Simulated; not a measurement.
# Y6FeBi2, PBE: a self-consistent calculation at fixed positions

Program: an electronic-structure code (development build), plane waves with its own PAW datasets. The cell is a known structure type with other elements put in, then strained and with its atoms displaced. It was generated, and needn't be a real material.

## Input

Lengths are in Å, energies in eV and positions fractional. Keys for the starting density, mixing and convergence are left out.

```yaml
crystal:
  lattice:
    - [8.006825, -0.042864, -0.20969]
    - [-4.040534, 7.29247, 0.16832]
    - [-0.107775, 0.037672, 4.261955]
  atoms:
    - { symbol: "Y", position: [0.237905, 0.012453, 0.975761] }
    - { symbol: "Y", position: [0.758608, 0.769468, 0.968552] }
    - { symbol: "Y", position: [0.001033, 0.233629, 0.998829] }
    - { symbol: "Y", position: [0.620934, 0.018682, 0.504998] }
    - { symbol: "Y", position: [0.396429, 0.402613, 0.555592] }
    - { symbol: "Y", position: [0.034051, 0.609329, 0.517138] }
    - { symbol: Fe, position: [0.982199, 0.975403, 0.554666] }
    - { symbol: Bi, position: [0.368716, 0.710077, 0.991584] }
    - { symbol: Bi, position: [0.675694, 0.336098, 0.014999] }
kpoints:
  mp_grid: { grid: [3, 3, 4], shift: [0.5, 0.5, 0.0] }
magnetization:
  spin_polarized: false
scf:
  occupations: { method: fermi_dirac }
  lower_state_search: "off"
hamiltonian:
  pseudopotentials: { kind: paw }
  xc: pbe
basis:
  ecutwfc: 420
```

## Result

- Free energy: -52368.6394 eV per cell, -5818.7377 eV per atom (its zero depends on the PAW datasets)
- Energy extrapolated to zero smearing: -52368.4842 eV per cell
- Valence electrons: 112
- k-points at the start of the run: 19
- Spin: not polarised

Electrons near each atom are the smooth valence density's integral over a sphere (radii in Å: Y 1.40, Fe 1.40, Bi 1.40). The spheres may overlap, only waves up to 11 Å⁻¹ are summed, and the values aren't ionic charges.

| Atom | Electrons |
|---|---|
| Y 1 | 9.01 |
| Y 2 | 9.05 |
| Y 3 | 8.94 |
| Y 4 | 8.89 |
| Y 5 | 8.83 |
| Y 6 | 8.81 |
| Fe 7 | 15.66 |
| Bi 8 | 13.11 |
| Bi 9 | 13.05 |

Long-wave Fourier components of the smooth valence density, as its integral over the cell times exp(-iG·r), in electrons:

| h k l | d, Å | Re | Im |
|---|---|---|---|
| 0 1 0 | 7.270 | 10.8 | 2.50 |
| 1 -1 0 | 7.037 | 6.26 | 1.69 |
| 1 0 0 | 6.979 | 5.64 | 2.52 |
| 0 0 1 | 4.257 | 8.92 | 10.3 |
| 1 -2 0 | 4.163 | 20.4 | 1.97 |
| 1 1 0 | 4.127 | 19.4 | 2.58 |
| 2 -1 0 | 3.999 | 16.6 | -2.54 |
| 1 -1 -1 | 3.732 | -9.40 | -7.63 |
| 0 1 1 | 3.701 | -10.1 | 2.44 |
| 1 0 -1 | 3.695 | -14.1 | -2.73 |
| 0 1 -1 | 3.647 | -5.68 | -4.85 |
| 0 2 0 | 3.635 | 2.58 | 5.28 |
| 1 0 1 | 3.577 | -10.5 | 4.01 |
| 1 -1 1 | 3.559 | -9.46 | 7.11 |

This state isn't known to be the ground state.
